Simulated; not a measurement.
# Pr12In4N4, PBE: a self-consistent calculation at fixed positions

Program: an electronic-structure code (development build), plane waves with its own PAW datasets. The cell is disordered. It was generated, and needn't be a real material.

## Input

Lengths are in Å, energies in eV and positions fractional. Keys for the starting density, mixing and convergence are left out.

```yaml
crystal:
  lattice:
    - [8.634786, -0.432636, 1.853873]
    - [-1.13581, 7.330643, -1.769792]
    - [1.12291, 1.743946, 8.369482]
  atoms:
    - { symbol: Pr, position: [0.173297, 0.568074, 0.520952] }
    - { symbol: Pr, position: [0.854597, 0.223529, 0.987993] }
    - { symbol: Pr, position: [0.190887, 0.09716, 0.9979] }
    - { symbol: Pr, position: [0.296181, 0.705176, 0.848202] }
    - { symbol: Pr, position: [0.770945, 0.359442, 0.668126] }
    - { symbol: Pr, position: [0.459747, 0.995662, 0.16266] }
    - { symbol: Pr, position: [0.711583, 0.784102, 0.751999] }
    - { symbol: Pr, position: [0.137108, 0.119562, 0.436437] }
    - { symbol: Pr, position: [0.502935, 0.437625, 0.028185] }
    - { symbol: Pr, position: [0.828172, 0.744249, 0.079965] }
    - { symbol: Pr, position: [0.775403, 0.060653, 0.366837] }
    - { symbol: Pr, position: [0.394984, 0.328264, 0.639178] }
    - { symbol: In, position: [0.640458, 0.372763, 0.292766] }
    - { symbol: In, position: [0.121338, 0.760289, 0.202765] }
    - { symbol: In, position: [0.076296, 0.883983, 0.731652] }
    - { symbol: In, position: [0.821953, 0.640462, 0.41333] }
    - { symbol: "N", position: [0.012224, 0.447794, 0.316594] }
    - { symbol: "N", position: [0.531151, 0.896382, 0.610996] }
    - { symbol: "N", position: [0.192672, 0.358879, 0.205915] }
    - { symbol: "N", position: [0.351658, 0.899234, 0.475725] }
kpoints:
  mp_grid: { grid: [3, 3, 3], shift: [0.5, 0.5, 0.5] }
magnetization:
  spin_polarized: false
scf:
  occupations: { method: fermi_dirac }
  lower_state_search: "off"
hamiltonian:
  pseudopotentials: { kind: paw }
  xc: pbe
basis:
  ecutwfc: 420
```

## Result

- Free energy: -107130.2715 eV per cell, -5356.5136 eV per atom (its zero depends on the PAW datasets)
- Energy extrapolated to zero smearing: -107127.9164 eV per cell
- Valence electrons: 228
- k-points at the start of the run: 14
- Spin: not polarised

Electrons near each atom are the smooth valence density's integral over a sphere (radii in Å: Pr 1.40, In 1.40, N 1.02). The spheres may overlap, only waves up to 11 Å⁻¹ are summed, and the values aren't ionic charges.

| Atom | Electrons |
|---|---|
| Pr 1 | 10.47 |
| Pr 2 | 10.49 |
| Pr 3 | 10.58 |
| Pr 4 | 10.51 |
| Pr 5 | 10.54 |
| Pr 6 | 10.49 |
| Pr 7 | 10.50 |
| Pr 8 | 10.48 |
| Pr 9 | 10.51 |
| Pr 10 | 10.56 |
| Pr 11 | 10.49 |
| Pr 12 | 10.50 |
| In 13 | 11.74 |
| In 14 | 11.71 |
| In 15 | 11.66 |
| In 16 | 11.75 |
| N 17 | 4.51 |
| N 18 | 4.44 |
| N 19 | 4.52 |
| N 20 | 4.41 |

Long-wave Fourier components of the smooth valence density, as its integral over the cell times exp(-iG·r), in electrons:

| h k l | d, Å | Re | Im |
|---|---|---|---|
| 0 0 1 | 8.163 | -5.94 | -12.1 |
| 1 0 0 | 8.134 | 10.7 | 1.29 |
| 0 1 0 | 7.398 | 0.76 | 6.60 |
| 1 0 1 | 6.980 | 0.42 | -8.94 |
| 1 -1 0 | 6.265 | 2.01 | -26.9 |
| 1 -1 1 | 5.602 | -1.52 | 8.47 |
| 0 1 1 | 5.564 | -2.87 | 1.59 |
| 0 1 -1 | 5.403 | 18.7 | 0.81 |
| 1 0 -1 | 5.018 | -12.1 | 3.42 |
| 1 1 0 | 4.921 | 11.7 | 1.74 |
| 1 1 1 | 4.676 | 17.7 | 7.51 |
| 1 -1 -1 | 4.513 | 18.8 | -10.6 |
| 1 0 2 | 4.228 | -6.45 | 5.87 |
| 2 0 1 | 4.215 | -0.18 | 3.76 |

This state isn't known to be the ground state.
